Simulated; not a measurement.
# Be4Sr2N6La2S, RPBE: a self-consistent calculation at fixed positions

Program: an electronic-structure code (development build), plane waves with its own PAW datasets. The cell is a stack of two films. It was generated, and needn't be a real material.

## Input

Lengths are in Å, energies in eV and positions fractional. Keys for the starting density, mixing and convergence are left out.

```yaml
crystal:
  lattice:
    - [4.849042, 0.02125, 0.001237]
    - [2.334432, -4.275398, -0.001742]
    - [0.002985, 0.006466, 11.736515]
  atoms:
    - { symbol: Be, position: [0.302486, 0.585323, 0.45328] }
    - { symbol: Be, position: [0.380934, 0.150297, 0.192341] }
    - { symbol: Be, position: [0.797632, 0.564281, 0.064254] }
    - { symbol: Be, position: [0.724606, 0.003411, 0.328708] }
    - { symbol: Sr, position: [0.198485, 0.734873, 0.130954] }
    - { symbol: Sr, position: [0.887768, 0.419249, 0.387825] }
    - { symbol: "N", position: [0.649118, 0.863003, 0.171858] }
    - { symbol: "N", position: [0.998216, 0.859091, 0.428917] }
    - { symbol: "N", position: [0.437533, 0.298192, 0.348574] }
    - { symbol: "N", position: [0.089596, 0.297467, 0.085208] }
    - { symbol: "N", position: [0.554837, 0.854, 0.596029] }
    - { symbol: "N", position: [0.884759, 0.192233, 0.919363] }
    - { symbol: La, position: [0.553052, 0.855417, 0.879652] }
    - { symbol: La, position: [0.887927, 0.193459, 0.636952] }
    - { symbol: S, position: [0.221425, 0.528978, 0.760433] }
kpoints:
  mp_grid: { grid: [4, 4, 2], shift: [0.5, 0.0, 0.5] }
magnetization:
  spin_polarized: false
scf:
  occupations: { method: fermi_dirac }
  lower_state_search: "off"
hamiltonian:
  pseudopotentials: { kind: paw }
  xc: rpbe
total_charge: 2
basis:
  ecutwfc: 420
```

## Result

- Free energy: -23231.5619 eV per cell, -1548.7708 eV per atom (its zero depends on the PAW datasets)
- Energy extrapolated to zero smearing: -23231.4430 eV per cell
- Valence electrons: 84
- k-points at the start of the run: 16
- Spin: not polarised

Electrons near each atom are the smooth valence density's integral over a sphere (radii in Å: Be 1.31, Sr 1.40, N 1.02, La 1.40, S 1.32). The spheres may overlap, only waves up to 11 Å⁻¹ are summed, and the values aren't ionic charges.

| Atom | Electrons |
|---|---|
| Be 1 | 3.14 |
| Be 2 | 3.62 |
| Be 3 | 3.47 |
| Be 4 | 3.63 |
| Sr 5 | 8.17 |
| Sr 6 | 8.22 |
| N 7 | 4.98 |
| N 8 | 4.93 |
| N 9 | 4.95 |
| N 10 | 4.87 |
| N 11 | 4.32 |
| N 12 | 4.32 |
| La 13 | 8.01 |
| La 14 | 7.99 |
| S 15 | 5.16 |

Long-wave Fourier components of the smooth valence density, as its integral over the cell times exp(-iG·r), in electrons:

| h k l | d, Å | Re | Im |
|---|---|---|---|
| 0 0 1 | 11.736 | -0.43 | -5.00 |
| 0 0 2 | 5.868 | 0.47 | 0.33 |
| 0 1 0 | 4.286 | 2.60 | 1.03 |
| 1 0 0 | 4.266 | 6.24 | 4.28 |
| 1 1 0 | 4.174 | -2.35 | -3.54 |
| 0 1 -1 | 4.027 | 0.85 | 0.98 |
| 0 1 1 | 4.024 | 3.52 | 8.05 |
| 1 0 1 | 4.011 | -5.84 | -7.96 |
| 1 0 -1 | 4.008 | 0.63 | -3.16 |
| 1 1 -1 | 3.933 | -9.08 | -6.15 |
| 1 1 1 | 3.933 | 1.65 | 0.01 |
| 0 0 3 | 3.912 | -1.41 | -7.41 |
| 0 1 -2 | 3.463 | -2.99 | 3.51 |
| 0 1 2 | 3.459 | 7.76 | -4.92 |

This state isn't known to be the ground state.
